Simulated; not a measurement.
# P2CuHf, PBE with spin-orbit coupling: a self-consistent calculation at fixed positions

Program: an electronic-structure code (development build), plane waves with its own PAW datasets. The cell is a crystal's, with a point defect. It was generated, and needn't be a real material.

## Input

Lengths are in Å, energies in eV and positions fractional. Keys for the starting density, mixing and convergence are left out.

```yaml
crystal:
  lattice:
    - [2.098445, 3.646754, 0.046538]
    - [-2.030711, 3.607648, 0.003249]
    - [0.070191, 0.046608, 6.93691]
  atoms:
    - { symbol: P, position: [0.337624, 0.32945, 0.242235] }
    - { symbol: Cu, position: [0.349709, 0.331881, 0.639188], spin: 1, spin_axis: [0.01012, 0.00672, 0.99993] }
    - { symbol: Hf, position: [0.000542, 0.995509, 0.010493] }
    - { symbol: P, position: [0.707303, 0.5975, 0.407079] }
kpoints:
  mp_grid: { grid: [5, 5, 3], shift: [0.0, 0.5, 0.5] }
magnetization:
  noncollinear: true
  spin_orbit: true
scf:
  occupations: { method: fermi_dirac }
hamiltonian:
  pseudopotentials: { kind: paw_fr }
  xc: pbe
basis:
  ecutwfc: 420
```

## Result

- Free energy: -23873.5016 eV per cell, -5968.3754 eV per atom (its zero depends on the PAW datasets)
- Energy extrapolated to zero smearing: -23873.4360 eV per cell
- Valence electrons: 55
- k-points at the start of the run: 75
- Spin: spinor wavefunctions, with every site's spin moment under 0.01 μB

Electrons near each atom are the smooth valence density's integral over a sphere (radii in Å: P 1.39, Cu 1.40, Hf 1.40). The spheres may overlap, only waves up to 11 Å⁻¹ are summed, and the values aren't ionic charges.

| Atom | Electrons |
|---|---|
| P 1 | 4.37 |
| Cu 2 | 18.04 |
| Hf 3 | 23.52 |
| P 4 | 4.05 |

Long-wave Fourier components of the smooth valence density, as the integral over the cell of the density times exp(-iG·r), in electrons:

| h k l | d, Å | Re | Im |
|---|---|---|---|
| 0 0 1 | 6.935 | 8.85 | 5.85 |
| 1 1 0 | 3.627 | 10.6 | 14.6 |
| 1 0 0 | 3.617 | 8.07 | -12.5 |
| 0 1 0 | 3.559 | 8.26 | -13.8 |
| 0 0 2 | 3.468 | 14.4 | -15.9 |
| 1 0 1 | 3.240 | 32.6 | -0.65 |
| 1 1 1 | 3.231 | 12.8 | -11.3 |
| 1 1 -1 | 3.196 | 32.0 | -1.93 |
| 0 1 -1 | 3.181 | 14.8 | 12.9 |
| 1 0 -1 | 3.175 | 15.1 | 12.7 |
| 0 1 1 | 3.152 | 32.5 | 2.69 |
| 1 0 2 | 2.534 | 5.37 | 8.54 |
| 1 1 2 | 2.523 | 29.5 | 0.13 |
| 0 1 -2 | 2.498 | 28.3 | -0.22 |

This state isn't known to be the ground state.
